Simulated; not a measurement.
# Ca4C6Li2Zn2, r2SCAN: a self-consistent calculation at fixed positions

Program: an electronic-structure code (development build), plane waves with its own PAW datasets. The cell is a known structure type with other elements put in, then strained and with its atoms displaced. It was generated, and needn't be a real material.

## Input

Lengths are in Å, energies in eV and positions fractional. Keys for the starting density, mixing and convergence are left out.

```yaml
crystal:
  lattice:
    - [7.148911, 0.027995, -0.064217]
    - [0.027995, 7.204121, -0.018007]
    - [-0.035308, -0.009901, 3.996638]
  atoms:
    - { symbol: Ca, position: [0.18539, 0.686201, 0.459472] }
    - { symbol: Ca, position: [0.31537, 0.182662, 0.512173] }
    - { symbol: Ca, position: [0.821432, 0.33642, 0.492102] }
    - { symbol: Ca, position: [0.698997, 0.827447, 0.513507] }
    - { symbol: C, position: [0.647348, 0.135946, 0.037855] }
    - { symbol: C, position: [0.860899, 0.640528, 0.01448] }
    - { symbol: C, position: [0.356029, 0.855067, 0.999588] }
    - { symbol: C, position: [0.132495, 0.368577, 0.003328] }
    - { symbol: C, position: [0.987614, 0.50151, 0.015501] }
    - { symbol: C, position: [0.510259, 0.989219, 0.00731] }
    - { symbol: Li, position: [0.997914, 0.002017, 0.99193] }
    - { symbol: Li, position: [0.506138, 0.49353, 0.989025] }
    - { symbol: Zn, position: [0.00783, 0.005148, 0.488218] }
    - { symbol: Zn, position: [0.489446, 0.502021, 0.512864] }
kpoints:
  mp_grid: { grid: [3, 3, 5], shift: [0.5, 0.0, 0.0] }
magnetization:
  spin_polarized: false
scf:
  occupations: { method: fermi_dirac, width: 0.0562 }
  lower_state_search: "off"
hamiltonian:
  pseudopotentials: { kind: paw }
  xc: r2scan
basis:
  ecutwfc: 500
```

## Result

- Free energy: -15852.2209 eV per cell, -1132.3015 eV per atom (its zero depends on the PAW datasets)
- Energy extrapolated to zero smearing: -15852.1925 eV per cell
- Valence electrons: 94
- k-points at the start of the run: 23
- Spin: not polarised

Electrons near each atom are the smooth valence density's integral over a sphere (radii in Å: Ca 1.40, C 1.06, Li 1.40, Zn 1.40). The spheres may overlap, only waves up to 11 Å⁻¹ are summed, and the values aren't ionic charges.

| Atom | Electrons |
|---|---|
| Ca 1 | 8.63 |
| Ca 2 | 8.59 |
| Ca 3 | 8.59 |
| Ca 4 | 8.59 |
| C 5 | 3.78 |
| C 6 | 4.02 |
| C 7 | 3.75 |
| C 8 | 3.87 |
| C 9 | 4.51 |
| C 10 | 4.18 |
| Li 11 | 3.41 |
| Li 12 | 3.41 |
| Zn 13 | 11.55 |
| Zn 14 | 11.52 |

Long-wave Fourier components of the smooth valence density, as its integral over the cell times exp(-iG·r), in electrons:

| h k l | d, Å | Re | Im |
|---|---|---|---|
| 0 1 0 | 7.204 | -0.42 | 0.51 |
| 1 0 0 | 7.148 | 1.38 | -0.36 |
| 1 1 0 | 5.094 | 8.05 | -0.15 |
| 1 -1 0 | 5.054 | 8.45 | 0.10 |
| 0 0 1 | 3.996 | -24.5 | -2.14 |
| 0 2 0 | 3.602 | 10.4 | 1.18 |
| 2 0 0 | 3.574 | 7.28 | 1.48 |
| 1 0 -1 | 3.515 | 0.21 | 3.87 |
| 0 1 -1 | 3.502 | -0.92 | 0.81 |
| 0 1 1 | 3.487 | 0.76 | 0.20 |
| 1 0 1 | 3.462 | -0.87 | -1.23 |
| 1 2 0 | 3.227 | -9.59 | 1.16 |
| 2 1 0 | 3.212 | 6.60 | -4.43 |
| 1 -2 0 | 3.207 | 9.45 | 1.14 |

This state isn't known to be the ground state.
